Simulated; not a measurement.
# Rh4Ce2, PBE: a self-consistent calculation at fixed positions

Program: an electronic-structure code (development build), plane waves with its own PAW datasets. The cell is a known structure type with other elements put in, then strained and with its atoms displaced. It was generated, and needn't be a real material.

## Input

Lengths are in Å, energies in eV and positions fractional. Keys for the starting density, mixing and convergence are left out.

```yaml
crystal:
  lattice:
    - [0.076066, 3.949222, 4.064319]
    - [4.087087, 0.05737, 4.083015]
    - [4.08558, 3.966411, 0.058878]
  atoms:
    - { symbol: Rh, position: [0.600556, 0.656527, 0.597875] }
    - { symbol: Rh, position: [0.100804, 0.66384, 0.647058] }
    - { symbol: Rh, position: [0.641308, 0.666102, 0.119239] }
    - { symbol: Rh, position: [0.668226, 0.083509, 0.58705] }
    - { symbol: Ce, position: [0.004051, 0.967178, 0.05247] }
    - { symbol: Ce, position: [0.225073, 0.284498, 0.255712] }
kpoints:
  mp_grid: { grid: [4, 4, 4], shift: [0.5, 0.0, 0.0] }
magnetization:
  spin_polarized: false
scf:
  occupations: { method: fermi_dirac }
  lower_state_search: "off"
hamiltonian:
  pseudopotentials: { kind: paw }
  xc: pbe
basis:
  ecutwfc: 420
```

## Result

- Free energy: -38765.0140 eV per cell, -6460.8357 eV per atom (its zero depends on the PAW datasets)
- Energy extrapolated to zero smearing: -38764.7791 eV per cell
- Valence electrons: 92
- k-points at the start of the run: 32
- Spin: not polarised

Electrons near each atom are the smooth valence density's integral over a sphere (radii in Å: Rh 1.40, Ce 1.40). The spheres may overlap, only waves up to 11 Å⁻¹ are summed, and the values aren't ionic charges.

| Atom | Electrons |
|---|---|
| Rh 1 | 16.14 |
| Rh 2 | 16.22 |
| Rh 3 | 16.15 |
| Rh 4 | 16.22 |
| Ce 5 | 9.36 |
| Ce 6 | 9.31 |

Long-wave Fourier components of the smooth valence density, as its integral over the cell times exp(-iG·r), in electrons:

| h k l | d, Å | Re | Im |
|---|---|---|---|
| 1 1 1 | 4.699 | -14.7 | -7.76 |
| 0 0 1 | 4.610 | -14.4 | 6.59 |
| 0 1 0 | 4.610 | -3.94 | 22.6 |
| 1 0 0 | 4.583 | -6.68 | 15.0 |
| 0 1 1 | 4.047 | -8.45 | -0.10 |
| 1 1 0 | 4.043 | -3.95 | 2.45 |
| 1 0 1 | 3.929 | 4.03 | -2.48 |
| 1 2 1 | 2.888 | 6.54 | -15.6 |
| 1 1 2 | 2.845 | 6.74 | -1.62 |
| 1 0 -1 | 2.834 | 7.05 | -4.61 |
| 2 1 1 | 2.832 | 7.53 | -7.12 |
| 0 1 -1 | 2.804 | 6.96 | -0.60 |
| 1 -1 0 | 2.793 | 8.88 | 6.76 |
| 1 2 2 | 2.462 | 18.0 | -9.65 |

This state isn't known to be the ground state.
